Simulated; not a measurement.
# Ir2Hg4, PBE with spin-orbit coupling: a self-consistent calculation at fixed positions

Program: an electronic-structure code (development build), plane waves with its own PAW datasets. The cell is a known structure type with other elements put in, at an estimated volume. It was generated, and needn't be a real material.

## Input

Lengths are in Å, energies in eV and positions fractional. Keys for the starting density, mixing and convergence are left out.

```yaml
crystal:
  lattice:
    - [0.0, 0.0, 5.22435449]
    - [3.38324105, -3.38324105, 2.61217675]
    - [3.38324105, 3.38324105, -2.61217675]
  atoms:
    - { symbol: Ir, position: [0.25, 0.0, 0.0], spin: 1, spin_axis: [0.0, 0.0, 1.0] }
    - { symbol: Ir, position: [0.75, 0.0, 0.0], spin: 1, spin_axis: [0.0, 0.0, 1.0] }
    - { symbol: Hg, position: [0.667, 0.5, 0.834] }
    - { symbol: Hg, position: [0.167, 0.166, 0.5] }
    - { symbol: Hg, position: [0.333, 0.5, 0.166] }
    - { symbol: Hg, position: [0.833, 0.834, 0.5] }
kpoints:
  mp_grid: { grid: [4, 4, 4], shift: [0.0, 0.5, 0.5] }
magnetization:
  noncollinear: true
  spin_orbit: true
scf:
  occupations: { method: fermi_dirac, width: 0.032 }
hamiltonian:
  pseudopotentials: { kind: paw_fr }
  xc: pbe
basis:
  ecutwfc: 420
```

## Result

- Free energy: -79348.5660 eV per cell, -13224.7610 eV per atom (its zero depends on the PAW datasets)
- Energy extrapolated to zero smearing: -79348.5554 eV per cell
- Valence electrons: 114
- k-points at the start of the run: 64 (the crystal's symmetry wasn't imposed)
- Spin: spinor wavefunctions
- Total spin moment of the cell: about (0.0, 0.0, 0.1) μB

Electrons near each atom are the smooth valence density's integral over a sphere (radii in Å: Ir 1.40, Hg 1.40). The spheres may overlap, only waves up to 11 Å⁻¹ are summed, and the values aren't ionic charges. The spin moments are the program's own, under a smooth weight round each atom that overlaps its neighbours', so an atom can show some of a neighbour's spin and they needn't add up to the total.

| Atom | Electrons | Spin moment (x, y, z), μB |
|---|---|---|
| Ir 1 | 15.94 | 0.00, 0.00, 0.03 |
| Ir 2 | 15.94 | 0.00, 0.00, 0.03 |
| Hg 3 | 18.63 | 0.00, 0.00, 0.00 |
| Hg 4 | 18.63 | 0.00, 0.00, 0.00 |
| Hg 5 | 18.63 | 0.00, 0.00, 0.00 |
| Hg 6 | 18.63 | 0.00, 0.00, 0.00 |

Long-wave Fourier components of the smooth valence density, as its integral over the cell times exp(-iG·r), in electrons:

| h k l | d, Å | Re | Im |
|---|---|---|---|
| 0 0 1 | 4.785 | 11.0 | 0.00 |
| 0 1 0 | 4.785 | 11.0 | 0.00 |
| 0 1 1 | 3.383 | -5.48 | 0.00 |
| 0 1 -1 | 3.383 | -5.48 | 0.00 |
| 1 0 1 | 2.619 | -32.9 | 0.00 |
| 1 -1 0 | 2.619 | 32.9 | 0.00 |
| 1 1 1 | 2.619 | 32.9 | 0.00 |
| 1 -1 -1 | 2.619 | -32.9 | 0.00 |
| 1 0 -2 | 2.619 | 32.9 | 0.00 |
| 1 2 0 | 2.619 | -32.9 | 0.00 |
| 1 1 -2 | 2.619 | -32.9 | 0.00 |
| 1 2 -1 | 2.619 | 32.9 | 0.00 |
| 2 1 -1 | 2.612 | 26.8 | 0.00 |
| 0 0 2 | 2.392 | 25.1 | 0.00 |

This state isn't known to be the ground state.
